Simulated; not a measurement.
# BaYRh2O5, B3LYP: a self-consistent calculation at fixed positions

Program: an electronic-structure code (development build), plane waves with its own PAW datasets. The cell is a known structure type with other elements put in, at an estimated volume. It was generated, and needn't be a real material.

## Input

Lengths are in Å, energies in eV and positions fractional. Keys for the starting density, mixing and convergence are left out.

```yaml
crystal:
  lattice:
    - [3.977413, 0.0, 0.0]
    - [0.0, 3.977413, 0.0]
    - [0.0, 0.0, 7.66656]
  atoms:
    - { symbol: Ba, position: [0.0, 0.0, 0.0] }
    - { symbol: "Y", position: [0.0, 0.0, 0.5] }
    - { symbol: Rh, position: [0.5, 0.5, 0.2593] }
    - { symbol: Rh, position: [0.5, 0.5, 0.7407] }
    - { symbol: O, position: [0.5, 0.5, 0.0] }
    - { symbol: O, position: [0.0, 0.5, 0.3122] }
    - { symbol: O, position: [0.5, 0.0, 0.3122] }
    - { symbol: O, position: [0.0, 0.5, 0.6878] }
    - { symbol: O, position: [0.5, 0.0, 0.6878] }
kpoints:
  mp_grid: { grid: [3, 3, 2], shift: [0, 0, 0] }
magnetization:
  spin_polarized: false
scf:
  occupations: { method: fermi_dirac }
hamiltonian:
  pseudopotentials: { kind: paw }
  xc: b3lyp
basis:
  ecutwfc: 420
```

## Result

The hybrid ran on the mesh above. Its free energy and density were then corrected to a 5×5×3 mesh, by adding the change that a BLYP run showed between the two meshes.

- Free energy: -25507.0266 eV per cell, -2834.1141 eV per atom (its zero depends on the PAW datasets)
- Valence electrons: 85
- k-points at the start of the run: 6
- Spin: not polarised

Electrons near each atom are the smooth valence density's integral over a sphere (radii in Å: Ba 1.40, Y 1.40, Rh 1.40, O 0.95). The spheres may overlap, only waves up to 11 Å⁻¹ are summed, and the values aren't ionic charges.

| Atom | Electrons |
|---|---|
| Ba 1 | 7.34 |
| Y 2 | 8.73 |
| Rh 3 | 16.63 |
| Rh 4 | 16.63 |
| O 5 | 5.75 |
| O 6 | 5.74 |
| O 7 | 5.74 |
| O 8 | 5.74 |
| O 9 | 5.74 |

Long-wave Fourier components of the smooth valence density, as its integral over the cell times exp(-iG·r), in electrons:

| h k l | d, Å | Re | Im |
|---|---|---|---|
| 0 0 1 | 7.667 | -6.11 | 0.00 |
| 0 1 0 | 3.977 | -18.7 | 0.00 |
| 1 0 0 | 3.977 | -18.7 | 0.00 |
| 0 0 2 | 3.833 | -22.7 | 0.00 |
| 0 1 1 | 3.531 | -5.33 | 0.00 |
| 0 1 -1 | 3.531 | -5.33 | 0.00 |
| 1 0 1 | 3.531 | -5.33 | 0.00 |
| 1 0 -1 | 3.531 | -5.33 | 0.00 |
| 1 1 0 | 2.812 | 14.9 | 0.00 |
| 1 -1 0 | 2.812 | 14.9 | 0.00 |
| 0 1 2 | 2.760 | 23.0 | 0.00 |
| 0 1 -2 | 2.760 | 23.0 | 0.00 |
| 1 0 2 | 2.760 | 23.0 | 0.00 |
| 1 0 -2 | 2.760 | 23.0 | 0.00 |

This state isn't known to be the ground state.
